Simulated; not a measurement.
# Ag4Na4O4, r2SCAN: a self-consistent calculation at fixed positions

Program: an electronic-structure code (development build), plane waves with its own PAW datasets. The cell matches entry 1509474 of the Crystallography Open Database, at 1.043 times its volume per atom.

## Input

Lengths are in Å, energies in eV and positions fractional. Keys for the starting density, mixing and convergence are left out.

```yaml
crystal:
  lattice:
    - [0.0, 0.0, 4.682206]
    - [4.827226, -4.827226, 2.341103]
    - [4.827226, 4.827226, -2.341103]
  atoms:
    - { symbol: Ag, position: [0.1558, 0.0, 0.3116] }
    - { symbol: Ag, position: [0.1558, 0.6884, 0.0] }
    - { symbol: Ag, position: [0.8442, 0.0, 0.6884] }
    - { symbol: Ag, position: [0.8442, 0.3116, 0.0] }
    - { symbol: Na, position: [0.5, 0.6595, 0.6595] }
    - { symbol: Na, position: [0.1595, 0.3405, 0.6595] }
    - { symbol: Na, position: [0.5, 0.3405, 0.3405] }
    - { symbol: Na, position: [0.8405, 0.6595, 0.3405] }
    - { symbol: O, position: [0.0, 0.3068, 0.3068] }
    - { symbol: O, position: [0.3068, 0.6932, 0.3068] }
    - { symbol: O, position: [0.0, 0.6932, 0.6932] }
    - { symbol: O, position: [0.6932, 0.3068, 0.6932] }
kpoints:
  mp_grid: { grid: [4, 3, 3], shift: [0.0, 0.5, 0.5] }
magnetization:
  spin_polarized: false
scf:
  occupations: { method: fermi_dirac }
  lower_state_search: "off"
hamiltonian:
  pseudopotentials: { kind: paw }
  xc: r2scan
basis:
  ecutwfc: 500
```

## Result

- Free energy: -38644.8688 eV per cell, -3220.4057 eV per atom (its zero depends on the PAW datasets)
- Energy extrapolated to zero smearing: -38644.8687 eV per cell
- Valence electrons: 136
- k-points at the start of the run: 14
- Spin: not polarised

Electrons near each atom are the smooth valence density's integral over a sphere (radii in Å: Ag 1.40, Na 1.40, O 0.95). The spheres may overlap, only waves up to 11 Å⁻¹ are summed, and the values aren't ionic charges.

| Atom | Electrons |
|---|---|
| Ag 1 | 18.12 |
| Ag 2 | 18.12 |
| Ag 3 | 18.12 |
| Ag 4 | 18.12 |
| Na 5 | 8.37 |
| Na 6 | 8.37 |
| Na 7 | 8.37 |
| Na 8 | 8.37 |
| O 9 | 5.62 |
| O 10 | 5.62 |
| O 11 | 5.62 |
| O 12 | 5.62 |

Long-wave Fourier components of the smooth valence density, as the integral over the cell of the density times exp(-iG·r), in electrons:

| h k l | d, Å | Re | Im |
|---|---|---|---|
| 0 0 1 | 6.827 | -4.36 | 0.00 |
| 0 1 0 | 6.827 | -4.36 | 0.00 |
| 0 1 1 | 4.827 | -12.4 | 0.00 |
| 0 1 -1 | 4.827 | -12.4 | 0.00 |
| 1 0 0 | 4.213 | 34.0 | 0.00 |
| 1 0 -1 | 4.213 | 34.0 | 0.00 |
| 1 1 0 | 4.213 | 34.0 | 0.00 |
| 1 1 -1 | 4.213 | 34.0 | 0.00 |
| 0 0 2 | 3.413 | -18.5 | 0.00 |
| 0 2 0 | 3.413 | -18.5 | 0.00 |
| 1 0 1 | 3.174 | -8.32 | 0.00 |
| 1 0 -2 | 3.174 | -8.32 | 0.00 |
| 1 1 1 | 3.174 | -8.32 | 0.00 |
| 1 1 -2 | 3.174 | -8.32 | 0.00 |

This state isn't known to be the ground state.
